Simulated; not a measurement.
# Br8Ba4, a composed functional: a self-consistent calculation at fixed positions

Program: an electronic-structure code (development build), plane waves with its own PAW datasets. The cell matches entry 1527183 of the Crystallography Open Database, at 0.972 times its volume per atom.

## Input

Lengths are in Å, energies in eV and positions fractional. Keys for the starting density, mixing and convergence are left out.

```yaml
crystal:
  lattice:
    - [8.1983, 0.0, 0.0]
    - [0.0, 4.90947, 0.0]
    - [0.0, 0.0, 9.825875]
  atoms:
    - { symbol: Br, position: [0.0284, 0.25, 0.8401] }
    - { symbol: Br, position: [0.4716, 0.75, 0.3401] }
    - { symbol: Br, position: [0.5284, 0.25, 0.6599] }
    - { symbol: Br, position: [0.9716, 0.75, 0.1599] }
    - { symbol: Ba, position: [0.2447, 0.25, 0.1149] }
    - { symbol: Ba, position: [0.2553, 0.75, 0.6149] }
    - { symbol: Ba, position: [0.7447, 0.25, 0.3851] }
    - { symbol: Ba, position: [0.7553, 0.75, 0.8851] }
    - { symbol: Br, position: [0.1422, 0.25, 0.4272] }
    - { symbol: Br, position: [0.3578, 0.75, 0.9272] }
    - { symbol: Br, position: [0.6422, 0.25, 0.0728] }
    - { symbol: Br, position: [0.8578, 0.75, 0.5728] }
kpoints:
  mp_grid: { grid: [3, 4, 2], shift: [0.5, 0.0, 0.0] }
magnetization:
  spin_polarized: false
scf:
  occupations: { method: fermi_dirac }
  lower_state_search: "off"
hamiltonian:
  pseudopotentials: { kind: paw }
  xc: { exchange: { b88: 0.28, slater: 0.72 }, correlation: pbe }
basis:
  ecutwfc: 420
```

## Result

- Free energy: -44725.7854 eV per cell, -3727.1488 eV per atom (its zero depends on the PAW datasets)
- Energy extrapolated to zero smearing: -44725.7854 eV per cell
- Valence electrons: 96
- k-points at the start of the run: 12
- Spin: not polarised

Electrons near each atom are the smooth valence density's integral over a sphere (radii in Å: Br 1.40, Ba 1.40). The spheres may overlap, only waves up to 11 Å⁻¹ are summed, and the values aren't ionic charges.

| Atom | Electrons |
|---|---|
| Br 1 | 6.05 |
| Br 2 | 6.05 |
| Br 3 | 6.05 |
| Br 4 | 6.05 |
| Ba 5 | 7.32 |
| Ba 6 | 7.32 |
| Ba 7 | 7.32 |
| Ba 8 | 7.32 |
| Br 9 | 6.10 |
| Br 10 | 6.10 |
| Br 11 | 6.10 |
| Br 12 | 6.10 |

Long-wave Fourier components of the smooth valence density, as its integral over the cell times exp(-iG·r), in electrons:

| h k l | d, Å | Re | Im |
|---|---|---|---|
| 1 0 1 | 6.295 | -0.05 | 0.00 |
| 1 0 -1 | 6.295 | -0.05 | 0.00 |
| 0 0 2 | 4.913 | 7.11 | 0.00 |
| 0 1 1 | 4.392 | -7.39 | 0.00 |
| 0 1 -1 | 4.392 | 7.39 | 0.00 |
| 1 0 2 | 4.214 | -7.41 | 0.00 |
| 1 0 -2 | 4.214 | 7.41 | 0.00 |
| 2 0 0 | 4.099 | -8.33 | 0.00 |
| 1 1 1 | 3.871 | -4.84 | 0.00 |
| 1 1 -1 | 3.871 | -4.84 | 0.00 |
| 1 -1 1 | 3.871 | 4.84 | 0.00 |
| 1 -1 -1 | 3.871 | 4.84 | 0.00 |
| 2 0 1 | 3.783 | -3.19 | 0.00 |
| 2 0 -1 | 3.783 | 3.19 | 0.00 |

This state isn't known to be the ground state.
